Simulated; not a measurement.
# Zr4Pd12, r2SCAN: a self-consistent calculation at fixed positions

Program: an electronic-structure code (development build), plane waves with its own PAW datasets. The cell is strained, with displaced atoms. It was generated, and needn't be a real material.

## Input

Lengths are in Å, energies in eV and positions fractional. Keys for the starting density, mixing and convergence are left out.

```yaml
crystal:
  lattice:
    - [2.800899, 4.845985, -0.085529]
    - [-2.762426, 4.823772, -0.01439]
    - [-0.117064, -0.094931, 9.15516]
  atoms:
    - { symbol: Zr, position: [0.007154, 0.004683, 0.026763] }
    - { symbol: Zr, position: [0.935438, 0.057268, 0.487891] }
    - { symbol: Zr, position: [0.36305, 0.301383, 0.260771] }
    - { symbol: Zr, position: [0.681938, 0.722929, 0.732288] }
    - { symbol: Pd, position: [0.873082, 0.795464, 0.270018] }
    - { symbol: Pd, position: [0.175956, 0.725774, 0.756929] }
    - { symbol: Pd, position: [0.367302, 0.803738, 0.244954] }
    - { symbol: Pd, position: [0.170186, 0.126686, 0.746241] }
    - { symbol: Pd, position: [0.80842, 0.333878, 0.253197] }
    - { symbol: Pd, position: [0.586161, 0.216918, 0.744297] }
    - { symbol: Pd, position: [0.525826, 0.483505, 0.976559] }
    - { symbol: Pd, position: [0.453237, 0.07651, 0.495844] }
    - { symbol: Pd, position: [0.003862, 0.498258, 0.0245] }
    - { symbol: Pd, position: [0.467911, 0.509121, 0.511251] }
    - { symbol: Pd, position: [0.498416, 0.99925, 0.986151] }
    - { symbol: Pd, position: [0.009611, 0.508667, 0.509472] }
kpoints:
  mp_grid: { grid: [4, 4, 2], shift: [0.5, 0.0, 0.5] }
magnetization:
  spin_polarized: false
scf:
  occupations: { method: methfessel_paxton, width: 0.0207 }
  lower_state_search: "off"
hamiltonian:
  pseudopotentials: { kind: paw }
  xc: r2scan
basis:
  ecutwfc: 500
```

## Result

- Free energy: -100616.8837 eV per cell, -6288.5552 eV per atom (its zero depends on the PAW datasets)
- Energy extrapolated to zero smearing: -100616.8839 eV per cell
- Valence electrons: 264
- k-points at the start of the run: 16
- Spin: not polarised

Electrons near each atom are the smooth valence density's integral over a sphere (radii in Å: Zr 1.40, Pd 1.40). The spheres may overlap, only waves up to 11 Å⁻¹ are summed, and the values aren't ionic charges.

| Atom | Electrons |
|---|---|
| Zr 1 | 10.12 |
| Zr 2 | 10.25 |
| Zr 3 | 10.27 |
| Zr 4 | 10.17 |
| Pd 5 | 17.64 |
| Pd 6 | 17.81 |
| Pd 7 | 17.55 |
| Pd 8 | 17.81 |
| Pd 9 | 17.71 |
| Pd 10 | 17.71 |
| Pd 11 | 17.55 |
| Pd 12 | 17.88 |
| Pd 13 | 17.48 |
| Pd 14 | 17.73 |
| Pd 15 | 17.54 |
| Pd 16 | 17.69 |

Long-wave Fourier components of the smooth valence density, as the integral over the cell of the density times exp(-iG·r), in electrons:

| h k l | d, Å | Re | Im |
|---|---|---|---|
| 0 0 1 | 9.152 | -4.64 | 0.57 |
| 1 0 0 | 4.837 | -14.6 | -7.18 |
| 1 1 0 | 4.834 | -2.06 | 4.86 |
| 0 1 0 | 4.805 | -5.91 | -4.94 |
| 0 0 2 | 4.576 | -1.50 | -0.06 |
| 1 0 -1 | 4.335 | -18.1 | 13.0 |
| 1 1 -1 | 4.311 | 10.2 | -12.2 |
| 0 1 1 | 4.275 | 11.0 | 13.8 |
| 1 1 1 | 4.239 | -6.04 | -7.26 |
| 0 1 -1 | 4.234 | -7.07 | -1.67 |
| 1 0 1 | 4.220 | 16.9 | -6.42 |
| 1 0 -2 | 3.379 | -8.74 | 8.23 |
| 1 1 -2 | 3.358 | -17.6 | 2.65 |
| 0 1 2 | 3.333 | -21.7 | -7.65 |

This state isn't known to be the ground state.
